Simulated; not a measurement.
# Re2O12Sr4Mn2, PBE +U: a self-consistent calculation at fixed positions

Program: an electronic-structure code (development build), plane waves with its own PAW datasets. The cell is a known structure type with other elements put in, at an estimated volume. It was generated, and needn't be a real material.

## Input

Lengths are in Å, energies in eV and positions fractional. Keys for the starting density, mixing and convergence are left out.

```yaml
crystal:
  lattice:
    - [5.55768659, 5.55768659, 0.0]
    - [8.33652939, 2.7788428, -3.98771568]
    - [2.7788428, 8.33652939, -3.98771568]
  atoms:
    - { symbol: Re, position: [0.0, 0.5, 0.5] }
    - { symbol: Re, position: [0.5, 0.0, 0.0] }
    - { symbol: O, position: [0.014, 0.243, 0.243] }
    - { symbol: O, position: [0.514, 0.743, 0.743] }
    - { symbol: O, position: [0.486, 0.257, 0.257] }
    - { symbol: O, position: [0.986, 0.757, 0.757] }
    - { symbol: O, position: [0.2586, 0.0348, 0.9652] }
    - { symbol: O, position: [0.7586, 0.5348, 0.4652] }
    - { symbol: O, position: [0.0348, 0.7414, 0.2586] }
    - { symbol: O, position: [0.5348, 0.2414, 0.7586] }
    - { symbol: O, position: [0.2414, 0.4652, 0.5348] }
    - { symbol: O, position: [0.7414, 0.9652, 0.0348] }
    - { symbol: O, position: [0.4652, 0.7586, 0.2414] }
    - { symbol: O, position: [0.9652, 0.2586, 0.7414] }
    - { symbol: Sr, position: [0.25, 0.0, 0.5] }
    - { symbol: Sr, position: [0.75, 0.5, 0.0] }
    - { symbol: Sr, position: [0.25, 0.5, 0.0] }
    - { symbol: Sr, position: [0.75, 0.0, 0.5] }
    - { symbol: Mn, position: [0.0, 0.0, 0.0] }
    - { symbol: Mn, position: [0.5, 0.5, 0.5] }
kpoints:
  mp_grid: { grid: [5, 3, 3], shift: [0.5, 0.0, 0.0] }
magnetization:
  spin_polarized: true
scf:
  occupations: { method: fermi_dirac }
hamiltonian:
  pseudopotentials: { kind: paw }
  xc: pbe
  hubbard:
    projectors: all-electron-ortho-atomic
    sites: [{ species: Mn, l: d, u: 6.61, j: 0.66 }]
basis:
  ecutwfc: 420
```

## Result

- Free energy: -50530.8154 eV per cell, -2526.5408 eV per atom (its zero depends on the PAW datasets)
- Energy extrapolated to zero smearing: -50530.7159 eV per cell
- Valence electrons: 172
- k-points at the start of the run: 23
- Spin: collinear
- Total spin moment of the cell: about 8.0 μB

Electrons near each atom are the smooth valence density's integral over a sphere (radii in Å: Re 1.40, O 0.95, Sr 1.40, Mn 1.40). The spheres may overlap, only waves up to 11 Å⁻¹ are summed, and the values aren't ionic charges. The spin moments are the program's own, from other spheres that don't overlap.

| Atom | Electrons | Spin moment, μB |
|---|---|---|
| Re 1 | 14.70 | -0.35 |
| Re 2 | 14.70 | -0.35 |
| O 3 | 5.75 | 0.00 |
| O 4 | 5.75 | 0.00 |
| O 5 | 5.75 | 0.00 |
| O 6 | 5.75 | 0.00 |
| O 7 | 5.77 | 0.01 |
| O 8 | 5.77 | 0.01 |
| O 9 | 5.77 | 0.00 |
| O 10 | 5.77 | 0.00 |
| O 11 | 5.77 | 0.01 |
| O 12 | 5.77 | 0.01 |
| O 13 | 5.77 | 0.00 |
| O 14 | 5.77 | 0.00 |
| Sr 15 | 8.06 | -0.01 |
| Sr 16 | 8.06 | -0.01 |
| Sr 17 | 8.06 | -0.01 |
| Sr 18 | 8.06 | -0.01 |
| Mn 19 | 14.72 | 4.06 |
| Mn 20 | 14.72 | 4.06 |

Long-wave Fourier components of the smooth valence density, as its integral over the cell times exp(-iG·r), in electrons:

| h k l | d, Å | Re | Im |
|---|---|---|---|
| 1 1 2 | 4.560 | -0.39 | 0.00 |
| 1 2 1 | 4.560 | -0.39 | 0.00 |
| 1 0 1 | 4.560 | -0.39 | 0.00 |
| 1 1 0 | 4.560 | -0.39 | 0.00 |
| 0 1 1 | 3.988 | 40.2 | 0.00 |
| 0 1 -1 | 3.930 | 38.1 | 0.00 |
| 2 2 2 | 3.930 | 38.1 | 0.00 |
| 2 3 3 | 2.799 | 32.9 | 0.00 |
| 0 0 2 | 2.799 | 32.9 | 0.00 |
| 0 2 0 | 2.799 | 32.9 | 0.00 |
| 2 1 1 | 2.799 | 32.9 | 0.00 |
| 2 3 1 | 2.779 | 37.6 | 0.00 |
| 2 1 3 | 2.779 | 37.6 | 0.00 |
| 1 3 2 | 2.398 | 6.03 | 0.00 |

This state isn't known to be the ground state.
